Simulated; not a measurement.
# CaS, r2SCAN: a self-consistent calculation at fixed positions

Program: an electronic-structure code (development build), plane waves with its own PAW datasets. The cell matches entry 1011236 of the Crystallography Open Database, at 1.020 times its volume per atom.

## Input

Lengths are in Å, energies in eV and positions fractional. Keys for the starting density, mixing and convergence are left out.

```yaml
crystal:
  lattice:
    - [0.0, 2.861457, 2.861457]
    - [2.861457, 0.0, 2.861457]
    - [2.861457, 2.861457, 0.0]
  atoms:
    - { symbol: Ca, position: [0.0, 0.0, 0.0] }
    - { symbol: S, position: [0.5, 0.5, 0.5] }
kpoints:
  mp_grid: { grid: [5, 5, 5], shift: [0.0, 0.0, 0.0] }
magnetization:
  spin_polarized: false
scf:
  occupations: { method: fermi_dirac }
  lower_state_search: "off"
hamiltonian:
  pseudopotentials: { kind: paw }
  xc: r2scan
basis:
  ecutwfc: 500
```

## Result

- Free energy: -2732.4078 eV per cell, -1366.2039 eV per atom (its zero depends on the PAW datasets)
- Energy extrapolated to zero smearing: -2732.4078 eV per cell
- Valence electrons: 16
- k-points at the start of the run: 10
- Spin: not polarised

Electrons near each atom are the smooth valence density's integral over a sphere (radii in Å: Ca 1.40, S 1.32). The spheres may overlap, only waves up to 11 Å⁻¹ are summed, and the values aren't ionic charges.

| Atom | Electrons |
|---|---|
| Ca 1 | 8.42 |
| S 2 | 5.42 |

Long-wave Fourier components of the smooth valence density, as its integral over the cell times exp(-iG·r), in electrons:

| h k l | d, Å | Re | Im |
|---|---|---|---|
| 0 0 1 | 3.304 | 2.87 | 0.00 |
| 0 1 0 | 3.304 | 2.87 | 0.00 |
| 1 0 0 | 3.304 | 2.87 | 0.00 |
| 1 1 1 | 3.304 | 2.87 | 0.00 |
| 0 1 1 | 2.861 | 7.87 | 0.00 |
| 1 0 1 | 2.861 | 7.87 | 0.00 |
| 1 1 0 | 2.861 | 7.87 | 0.00 |
| 0 1 -1 | 2.023 | 4.44 | 0.00 |
| 1 0 -1 | 2.023 | 4.44 | 0.00 |
| 1 1 2 | 2.023 | 4.44 | 0.00 |
| 1 2 1 | 2.023 | 4.44 | 0.00 |
| 1 -1 0 | 2.023 | 4.44 | 0.00 |
| 2 1 1 | 2.023 | 4.44 | 0.00 |
| 0 1 2 | 1.726 | 2.56 | 0.00 |

This state isn't known to be the ground state.
